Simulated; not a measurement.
# Cu4Nd2, a composed functional: a self-consistent calculation at fixed positions

Program: an electronic-structure code (development build), plane waves with its own PAW datasets. The cell is disordered. It was generated, and needn't be a real material.

## Input

Lengths are in Å, energies in eV and positions fractional. Keys for the starting density, mixing and convergence are left out.

```yaml
crystal:
  lattice:
    - [4.193623, 1.289849, 0.267464]
    - [0.43061, 5.776295, 0.783875]
    - [0.364297, 0.190714, 4.878444]
  atoms:
    - { symbol: Cu, position: [0.07459, 0.679217, 0.625117] }
    - { symbol: Cu, position: [0.511114, 0.358724, 0.390074] }
    - { symbol: Cu, position: [0.372748, 0.938671, 0.67884] }
    - { symbol: Cu, position: [0.572411, 0.457819, 0.819045] }
    - { symbol: Nd, position: [0.791042, 0.820485, 0.134484] }
    - { symbol: Nd, position: [0.117646, 0.246035, 0.092116] }
kpoints:
  mp_grid: { grid: [5, 4, 4], shift: [0.0, 0.0, 0.0] }
magnetization:
  spin_polarized: false
scf:
  occupations: { method: cold, width: 0.0402 }
hamiltonian:
  pseudopotentials: { kind: paw }
  xc: { exchange: r2scan, correlation: pbe }
basis:
  ecutwfc: 500
```

## Result

- Free energy: -41203.2477 eV per cell, -6867.2079 eV per atom (its zero depends on the PAW datasets)
- Energy extrapolated to zero smearing: -41203.2476 eV per cell
- Valence electrons: 104
- k-points at the start of the run: 42
- Spin: not polarised

Electrons near each atom are the smooth valence density's integral over a sphere (radii in Å: Cu 1.40, Nd 1.40). The spheres may overlap, only waves up to 11 Å⁻¹ are summed, and the values aren't ionic charges.

| Atom | Electrons |
|---|---|
| Cu 1 | 18.66 |
| Cu 2 | 18.56 |
| Cu 3 | 18.51 |
| Cu 4 | 18.67 |
| Nd 5 | 11.64 |
| Nd 6 | 11.74 |

Long-wave Fourier components of the smooth valence density, as its integral over the cell times exp(-iG·r), in electrons:

| h k l | d, Å | Re | Im |
|---|---|---|---|
| 0 1 0 | 5.384 | -14.3 | 3.12 |
| 0 0 1 | 4.801 | -10.2 | 19.0 |
| 1 0 0 | 4.072 | -18.9 | -8.13 |
| 1 1 0 | 3.994 | 8.84 | 9.01 |
| 0 1 1 | 3.852 | -16.4 | -8.90 |
| 1 1 1 | 3.392 | 4.82 | -7.09 |
| 0 1 -1 | 3.363 | 19.9 | -5.01 |
| 1 0 1 | 3.244 | 18.3 | 5.16 |
| 1 0 -1 | 2.983 | -5.27 | 17.9 |
| 1 1 -1 | 2.825 | -17.1 | -22.1 |
| 1 -1 0 | 2.807 | 4.52 | -29.8 |
| 1 2 0 | 2.731 | -34.3 | -33.2 |
| 0 2 0 | 2.692 | 1.20 | 23.5 |
| 1 2 1 | 2.602 | 3.71 | 4.75 |

This state isn't known to be the ground state.
